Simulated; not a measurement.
# S2Au2, PBE: a self-consistent calculation at fixed positions

Program: an electronic-structure code (development build), plane waves with its own PAW datasets. The cell is a known structure type with other elements put in, then strained and with its atoms displaced. It was generated, and needn't be a real material.

## Input

Lengths are in Å, energies in eV and positions fractional. Keys for the starting density, mixing and convergence are left out.

```yaml
crystal:
  lattice:
    - [2.06016, 3.563985, 0.049219]
    - [-1.942827, 3.496243, -0.032769]
    - [0.107261, 0.012425, 5.4116]
  atoms:
    - { symbol: S, position: [0.280278, 0.336415, 0.259975] }
    - { symbol: S, position: [0.617452, 0.679457, 0.738994] }
    - { symbol: Au, position: [0.999347, 0.979981, 0.985174] }
    - { symbol: Au, position: [0.017592, 0.990342, 0.477723] }
kpoints:
  mp_grid: { grid: [5, 5, 4], shift: [0.5, 0.0, 0.5] }
magnetization:
  spin_polarized: false
scf:
  occupations: { method: fermi_dirac }
  lower_state_search: "off"
hamiltonian:
  pseudopotentials: { kind: paw }
  xc: pbe
basis:
  ecutwfc: 420
```

## Result

- Free energy: -28101.2994 eV per cell, -7025.3249 eV per atom (its zero depends on the PAW datasets)
- Energy extrapolated to zero smearing: -28101.2516 eV per cell
- Valence electrons: 50
- k-points at the start of the run: 50
- Spin: not polarised

Electrons near each atom are the smooth valence density's integral over a sphere (radii in Å: S 1.32, Au 1.40). The spheres may overlap, only waves up to 11 Å⁻¹ are summed, and the values aren't ionic charges.

| Atom | Electrons |
|---|---|
| S 1 | 5.24 |
| S 2 | 5.19 |
| Au 3 | 17.81 |
| Au 4 | 17.89 |

Long-wave Fourier components of the smooth valence density, as its integral over the cell times exp(-iG·r), in electrons:

| h k l | d, Å | Re | Im |
|---|---|---|---|
| 0 0 1 | 5.408 | -0.50 | -0.75 |
| 1 0 0 | 3.530 | 23.3 | -2.39 |
| 1 1 0 | 3.529 | 22.9 | 0.13 |
| 0 1 0 | 3.430 | 22.8 | 2.55 |
| 1 0 1 | 3.008 | -4.08 | -0.59 |
| 1 1 1 | 2.960 | 3.98 | 2.70 |
| 1 1 -1 | 2.950 | -3.65 | 1.54 |
| 0 1 -1 | 2.941 | 4.50 | 1.04 |
| 1 0 -1 | 2.907 | 4.48 | 3.16 |
| 0 1 1 | 2.855 | -3.99 | 0.38 |
| 0 0 2 | 2.704 | 16.5 | 4.87 |
| 1 0 2 | 2.186 | 17.3 | 3.29 |
| 0 1 -2 | 2.158 | 16.5 | -2.25 |
| 1 1 2 | 2.150 | 16.1 | 4.50 |

This state isn't known to be the ground state.
